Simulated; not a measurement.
# O4Os, PBE with spin-orbit coupling: a self-consistent calculation at fixed positions

Program: an electronic-structure code (development build), plane waves with its own PAW datasets. The cell is strained, with displaced atoms. It was generated, and needn't be a real material.

## Input

Lengths are in Å, energies in eV and positions fractional. Keys for the starting density, mixing and convergence are left out.

```yaml
crystal:
  lattice:
    - [-0.004542, 4.511086, -0.002396]
    - [4.326442, -2.259894, -0.000374]
    - [2.221202, -8.0e-06, -4.193922]
  atoms:
    - { symbol: O, position: [0.339186, 0.25038, 0.080421] }
    - { symbol: O, position: [0.09069, 0.743598, 0.915354] }
    - { symbol: O, position: [0.900586, 0.221783, 0.692076] }
    - { symbol: O, position: [0.686654, 0.775705, 0.309654] }
    - { symbol: Os, position: [0.004709, 0.011346, 0.994982], spin: 2, spin_axis: [0.46803, 0.0, -0.88371] }
kpoints:
  mp_grid: { grid: [5, 5, 4], shift: [0.0, 0.0, 0.0] }
magnetization:
  noncollinear: true
  spin_orbit: true
scf:
  occupations: { method: fermi_dirac }
hamiltonian:
  pseudopotentials: { kind: paw_fr }
  xc: pbe
basis:
  ecutwfc: 420
```

## Result

- Free energy: -13677.7198 eV per cell, -2735.5440 eV per atom (its zero depends on the PAW datasets)
- Energy extrapolated to zero smearing: -13677.7198 eV per cell
- Valence electrons: 40
- k-points at the start of the run: 100
- Spin: spinor wavefunctions, with every site's spin moment under 0.01 μB

Electrons near each atom are the smooth valence density's integral over a sphere (radii in Å: O 0.95, Os 1.40). The spheres may overlap, only waves up to 11 Å⁻¹ are summed, and the values aren't ionic charges.

| Atom | Electrons |
|---|---|
| O 1 | 5.91 |
| O 2 | 5.74 |
| O 3 | 5.91 |
| O 4 | 5.85 |
| Os 5 | 18.19 |

Long-wave Fourier components of the smooth valence density, as its integral over the cell times exp(-iG·r), in electrons:

| h k l | d, Å | Re | Im |
|---|---|---|---|
| 0 0 1 | 4.193 | 16.4 | 0.49 |
| 1 -1 0 | 3.889 | 14.1 | 0.84 |
| 1 0 0 | 3.881 | 14.4 | 0.28 |
| 0 1 1 | 3.866 | 14.1 | -0.54 |
| 0 1 0 | 3.821 | 12.0 | -0.69 |
| 1 -1 -1 | 3.264 | 10.7 | 1.06 |
| 1 0 1 | 3.263 | 10.7 | 0.25 |
| 1 -1 1 | 2.564 | 7.02 | -13.6 |
| 1 0 -1 | 2.560 | 7.13 | -14.5 |
| 1 -2 -1 | 2.410 | 7.64 | 14.8 |
| 1 1 1 | 2.406 | 7.02 | 13.6 |
| 0 1 2 | 2.363 | -5.31 | -0.33 |
| 0 1 -1 | 2.332 | 2.90 | -0.76 |
| 2 -1 0 | 2.256 | -5.86 | 0.89 |

This state isn't known to be the ground state.
